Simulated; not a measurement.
# YbSi2, PBE: a self-consistent calculation at fixed positions

Program: an electronic-structure code (development build), plane waves with its own PAW datasets. The cell matches entry 1541295 of the Crystallography Open Database, at 1.040 times its volume per atom.

## Input

Lengths are in Å, energies in eV and positions fractional. Keys for the starting density, mixing and convergence are left out.

```yaml
crystal:
  lattice:
    - [1.905542, 3.300495, 0.0]
    - [-1.905542, 3.300495, 0.0]
    - [0.0, 0.0, 4.145501]
  atoms:
    - { symbol: Yb, position: [0.0, 0.0, 0.0] }
    - { symbol: Si, position: [0.3333, 0.3334, 0.5] }
    - { symbol: Si, position: [0.6666, 0.6667, 0.5] }
kpoints:
  mp_grid: { grid: [5, 5, 4], shift: [0.0, 0.0, 0.0] }
magnetization:
  spin_polarized: false
scf:
  occupations: { method: fermi_dirac }
  lower_state_search: "off"
hamiltonian:
  pseudopotentials: { kind: paw }
  xc: pbe
basis:
  ecutwfc: 420
```

## Result

- Free energy: -15067.7741 eV per cell, -5022.5914 eV per atom (its zero depends on the PAW datasets)
- Energy extrapolated to zero smearing: -15067.7416 eV per cell
- Valence electrons: 32
- k-points at the start of the run: 27
- Spin: not polarised

Electrons near each atom are the smooth valence density's integral over a sphere (radii in Å: Yb 1.40, Si 1.40). The spheres may overlap, only waves up to 11 Å⁻¹ are summed, and the values aren't ionic charges.

| Atom | Electrons |
|---|---|
| Yb 1 | 22.17 |
| Si 2 | 3.95 |
| Si 3 | 3.95 |

Long-wave Fourier components of the smooth valence density, as its integral over the cell times exp(-iG·r), in electrons:

| h k l | d, Å | Re | Im |
|---|---|---|---|
| 0 0 1 | 4.146 | 15.1 | 0.00 |
| 0 1 0 | 3.300 | 15.9 | 0.00 |
| 1 0 0 | 3.300 | 15.9 | 0.00 |
| 1 1 0 | 3.300 | 15.9 | 0.00 |
| 0 1 1 | 2.582 | 15.5 | 0.00 |
| 0 1 -1 | 2.582 | 15.5 | 0.00 |
| 1 0 1 | 2.582 | 15.5 | 0.00 |
| 1 0 -1 | 2.582 | 15.5 | 0.00 |
| 1 1 1 | 2.582 | 15.5 | 0.00 |
| 1 1 -1 | 2.582 | 15.5 | 0.00 |
| 0 0 2 | 2.073 | 12.5 | 0.00 |
| 1 -1 0 | 1.905 | 11.1 | 0.00 |
| 1 2 0 | 1.905 | 11.1 | 0.00 |
| 2 1 0 | 1.905 | 11.1 | 0.00 |

This state isn't known to be the ground state.
